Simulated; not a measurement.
# Cd2Ce2, PBE: a self-consistent calculation at fixed positions

Program: an electronic-structure code (development build), plane waves with its own PAW datasets. The cell is strained, with displaced atoms. It was generated, and needn't be a real material.

## Input

Lengths are in Å, energies in eV and positions fractional. Keys for the starting density, mixing and convergence are left out.

```yaml
crystal:
  lattice:
    - [3.906801, 0.006415, -3.969826]
    - [-0.008655, 3.943932, -0.01507]
    - [3.942373, -0.023725, 4.005397]
  atoms:
    - { symbol: Cd, position: [0.988601, 0.981629, 0.004111] }
    - { symbol: Cd, position: [0.497174, 0.008599, 0.479266] }
    - { symbol: Ce, position: [0.000764, 0.545606, 0.484969] }
    - { symbol: Ce, position: [0.499578, 0.482458, 0.033868] }
kpoints:
  mp_grid: { grid: [3, 5, 3], shift: [0.5, 0.5, 0.5] }
magnetization:
  spin_polarized: false
scf:
  occupations: { method: fermi_dirac }
  lower_state_search: "off"
hamiltonian:
  pseudopotentials: { kind: paw }
  xc: pbe
basis:
  ecutwfc: 420
```

## Result

- Free energy: -29660.4991 eV per cell, -7415.1248 eV per atom (its zero depends on the PAW datasets)
- Energy extrapolated to zero smearing: -29660.1845 eV per cell
- Valence electrons: 64
- k-points at the start of the run: 23
- Spin: not polarised

Electrons near each atom are the smooth valence density's integral over a sphere (radii in Å: Cd 1.40, Ce 1.40). The spheres may overlap, only waves up to 11 Å⁻¹ are summed, and the values aren't ionic charges.

| Atom | Electrons |
|---|---|
| Cd 1 | 18.77 |
| Cd 2 | 18.78 |
| Ce 3 | 9.27 |
| Ce 4 | 9.27 |

Long-wave Fourier components of the smooth valence density, as its integral over the cell times exp(-iG·r), in electrons:

| h k l | d, Å | Re | Im |
|---|---|---|---|
| 0 0 1 | 5.619 | -0.02 | -5.47 |
| 1 0 0 | 5.569 | -0.04 | 0.89 |
| 1 0 -1 | 3.987 | 18.3 | -1.01 |
| 0 1 0 | 3.944 | 18.4 | 2.11 |
| 1 0 1 | 3.924 | 18.2 | 3.83 |
| 0 1 -1 | 3.241 | 0.00 | 1.04 |
| 1 1 0 | 3.222 | -0.05 | 5.17 |
| 0 1 1 | 3.215 | -0.08 | -0.26 |
| 1 -1 0 | 3.215 | 0.20 | -3.59 |
| 1 1 -1 | 2.815 | 32.8 | 0.36 |
| 0 0 2 | 2.810 | 32.8 | 1.74 |
| 1 -1 -1 | 2.793 | 33.4 | 0.19 |
| 1 -1 1 | 2.788 | 32.7 | 1.88 |
| 2 0 0 | 2.784 | 33.3 | 2.25 |

This state isn't known to be the ground state.
